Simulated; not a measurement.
# Cu2Be2, r2SCAN: a self-consistent calculation at fixed positions

Program: an electronic-structure code (development build), plane waves with its own PAW datasets. The cell is a crystal's, with a point defect. It was generated, and needn't be a real material.

## Input

Lengths are in Å, energies in eV and positions fractional. Keys for the starting density, mixing and convergence are left out.

```yaml
crystal:
  lattice:
    - [2.636714, 0.029622, -2.584282]
    - [0.014576, 2.622385, -0.015046]
    - [2.60827, -0.00047, 2.555838]
  atoms:
    - { symbol: Cu, position: [0.018441, 0.010487, 0.004869] }
    - { symbol: Be, position: [0.42266, 0.987233, 0.548321] }
    - { symbol: Be, position: [0.013557, 0.517654, 0.437116] }
    - { symbol: Cu, position: [0.487, 0.475004, 0.976702] }
kpoints:
  mp_grid: { grid: [5, 7, 5], shift: [0.5, 0.0, 0.0] }
magnetization:
  spin_polarized: false
scf:
  occupations: { method: fermi_dirac }
  lower_state_search: "off"
hamiltonian:
  pseudopotentials: { kind: paw }
  xc: r2scan
basis:
  ecutwfc: 500
```

## Result

- Free energy: -13447.7781 eV per cell, -3361.9445 eV per atom (its zero depends on the PAW datasets)
- Energy extrapolated to zero smearing: -13447.7568 eV per cell
- Valence electrons: 42
- k-points at the start of the run: 88
- Spin: not polarised

Electrons near each atom are the smooth valence density's integral over a sphere (radii in Å: Cu 1.40, Be 1.31). The spheres may overlap, only waves up to 11 Å⁻¹ are summed, and the values aren't ionic charges.

| Atom | Electrons |
|---|---|
| Cu 1 | 19.60 |
| Be 2 | 2.61 |
| Be 3 | 2.59 |
| Cu 4 | 19.54 |

Long-wave Fourier components of the smooth valence density, as the integral over the cell of the density times exp(-iG·r), in electrons:

| h k l | d, Å | Re | Im |
|---|---|---|---|
| 1 0 0 | 3.691 | 0.06 | -3.68 |
| 0 0 1 | 3.651 | 29.6 | 1.74 |
| 1 0 1 | 2.622 | 0.22 | -5.17 |
| 0 1 0 | 2.622 | 0.15 | -2.95 |
| 1 0 -1 | 2.570 | -0.11 | 0.27 |
| 1 1 0 | 2.154 | 23.2 | 0.63 |
| 0 1 -1 | 2.130 | -0.02 | -0.65 |
| 0 1 1 | 2.129 | 0.48 | -4.64 |
| 1 -1 0 | 2.122 | 23.5 | -1.54 |
| 1 1 1 | 1.865 | 20.3 | 1.75 |
| 1 1 -1 | 1.846 | 20.9 | -0.63 |
| 2 0 0 | 1.845 | 20.7 | -0.72 |
| 1 -1 1 | 1.844 | 21.0 | -0.11 |
| 0 0 2 | 1.825 | 20.4 | 2.38 |

This state isn't known to be the ground state.
